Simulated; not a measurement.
# Li3CeI2, PBE: a self-consistent calculation at fixed positions

Program: an electronic-structure code (development build), plane waves with its own PAW datasets. The cell is a known structure type with other elements put in, then strained and with its atoms displaced. It was generated, and needn't be a real material.

## Input

Lengths are in Å, energies in eV and positions fractional. Keys for the starting density, mixing and convergence are left out.

```yaml
crystal:
  lattice:
    - [2.44101, 4.223909, 0.080842]
    - [-2.357713, 4.175817, 0.0012]
    - [0.127279, 0.075698, 7.932998]
  atoms:
    - { symbol: Li, position: [0.328574, 0.329697, 0.651654] }
    - { symbol: Li, position: [0.629846, 0.722933, 0.381361] }
    - { symbol: Li, position: [0.029851, 0.040702, 0.526406] }
    - { symbol: Ce, position: [0.965273, 0.113037, 0.981786] }
    - { symbol: I, position: [0.30495, 0.334079, 0.251287] }
    - { symbol: I, position: [0.677589, 0.639045, 0.706847] }
kpoints:
  mp_grid: { grid: [4, 4, 3], shift: [0.0, 0.5, 0.0] }
magnetization:
  spin_polarized: false
scf:
  occupations: { method: fermi_dirac }
  lower_state_search: "off"
hamiltonian:
  pseudopotentials: { kind: paw }
  xc: pbe
basis:
  ecutwfc: 420
```

## Result

- Free energy: -22216.8654 eV per cell, -3702.8109 eV per atom (its zero depends on the PAW datasets)
- Energy extrapolated to zero smearing: -22216.6446 eV per cell
- Valence electrons: 55
- k-points at the start of the run: 24
- Spin: not polarised

Electrons near each atom are the smooth valence density's integral over a sphere (radii in Å: Li 1.40, Ce 1.40, I 1.40). The spheres may overlap, only waves up to 11 Å⁻¹ are summed, and the values aren't ionic charges.

| Atom | Electrons |
|---|---|
| Li 1 | 2.66 |
| Li 2 | 2.65 |
| Li 3 | 2.57 |
| Ce 4 | 9.33 |
| I 5 | 15.08 |
| I 6 | 15.13 |

Long-wave Fourier components of the smooth valence density, as its integral over the cell times exp(-iG·r), in electrons:

| h k l | d, Å | Re | Im |
|---|---|---|---|
| 0 0 1 | 7.929 | -0.27 | 1.44 |
| 1 0 0 | 4.200 | -3.37 | 0.20 |
| 1 1 0 | 4.199 | -7.69 | -6.04 |
| 0 1 0 | 4.130 | -8.51 | -6.18 |
| 0 0 2 | 3.964 | -14.9 | -5.18 |
| 1 0 1 | 3.771 | -12.0 | -0.90 |
| 1 1 1 | 3.740 | 24.0 | 4.81 |
| 0 1 -1 | 3.691 | 20.9 | -5.23 |
| 1 1 -1 | 3.682 | -11.0 | -2.84 |
| 1 0 -1 | 3.655 | 25.6 | -1.33 |
| 0 1 1 | 3.635 | -9.89 | -7.25 |
| 1 0 2 | 2.939 | 14.8 | 5.19 |
| 1 1 2 | 2.910 | 13.3 | -1.01 |
| 0 1 -2 | 2.887 | 13.9 | -4.18 |

This state isn't known to be the ground state.
